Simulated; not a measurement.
# Gd2Ge4, r2SCAN +U: a self-consistent calculation at fixed positions

Program: an electronic-structure code (development build), plane waves with its own PAW datasets. The cell is a known structure type with other elements put in, at an estimated volume. It was generated, and needn't be a real material.

## Input

Lengths are in Å, energies in eV and positions fractional. Keys for the starting density, mixing and convergence are left out.

```yaml
crystal:
  lattice:
    - [3.00671913, 6.01343826, 3.00671913]
    - [3.00671913, 0.0, 3.00671913]
    - [-3.00671913, 0.0, 3.00671913]
  atoms:
    - { symbol: Gd, position: [0.0, 0.0, 0.0], spin: 7.0 }
    - { symbol: Gd, position: [0.5, 0.0, 0.5], spin: 7.0 }
    - { symbol: Ge, position: [0.25, 0.25, 0.0] }
    - { symbol: Ge, position: [0.75, 0.25, 0.5] }
    - { symbol: Ge, position: [0.25, 0.75, 0.5] }
    - { symbol: Ge, position: [0.75, 0.75, 0.0] }
kpoints:
  mp_grid: { grid: [3, 5, 4], shift: [0.5, 0.5, 0.5] }
magnetization:
  spin_polarized: true
scf:
  occupations: { method: fermi_dirac }
hamiltonian:
  pseudopotentials: { kind: paw }
  xc: r2scan
  hubbard:
    projectors: all-electron-ortho-atomic
    sites: [{ species: Gd, l: f, u_eff: 2.05 }]
basis:
  ecutwfc: 500
```

## Result

- Free energy: -35900.2460 eV per cell, -5983.3743 eV per atom (its zero depends on the PAW datasets)
- Energy extrapolated to zero smearing: -35900.2009 eV per cell
- Valence electrons: 92
- k-points at the start of the run: 16
- Spin: collinear
- Total spin moment of the cell: about 14.0 μB

Electrons near each atom are the smooth valence density's integral over a sphere (radii in Å: Gd 1.40, Ge 1.40). The spheres may overlap, only waves up to 11 Å⁻¹ are summed, and the values aren't ionic charges. The spin moments are the program's own, from other spheres that don't overlap.

| Atom | Electrons | Spin moment, μB |
|---|---|---|
| Gd 1 | 16.51 | 6.95 |
| Gd 2 | 16.51 | 6.95 |
| Ge 3 | 13.32 | -0.03 |
| Ge 4 | 13.32 | -0.03 |
| Ge 5 | 13.32 | -0.03 |
| Ge 6 | 13.32 | -0.03 |

Long-wave Fourier components of the smooth valence density, as its integral over the cell times exp(-iG·r), in electrons:

| h k l | d, Å | Re | Im |
|---|---|---|---|
| 0 1 0 | 3.472 | 23.4 | 0.00 |
| 1 0 1 | 3.472 | 23.4 | 0.00 |
| 1 0 -1 | 3.472 | 23.4 | 0.00 |
| 2 1 0 | 3.472 | 23.4 | 0.00 |
| 1 1 1 | 3.007 | -17.9 | 0.00 |
| 1 1 -1 | 3.007 | -17.9 | 0.00 |
| 2 0 0 | 3.007 | -17.9 | 0.00 |
| 0 0 2 | 2.126 | 44.7 | 0.00 |
| 1 -1 1 | 2.126 | 44.7 | 0.00 |
| 1 -1 -1 | 2.126 | 44.7 | 0.00 |
| 3 1 1 | 2.126 | 44.7 | 0.00 |
| 2 2 0 | 2.126 | 44.7 | 0.00 |
| 3 1 -1 | 2.126 | 44.7 | 0.00 |
| 0 1 2 | 1.813 | 10.8 | 0.00 |

This state isn't known to be the ground state.
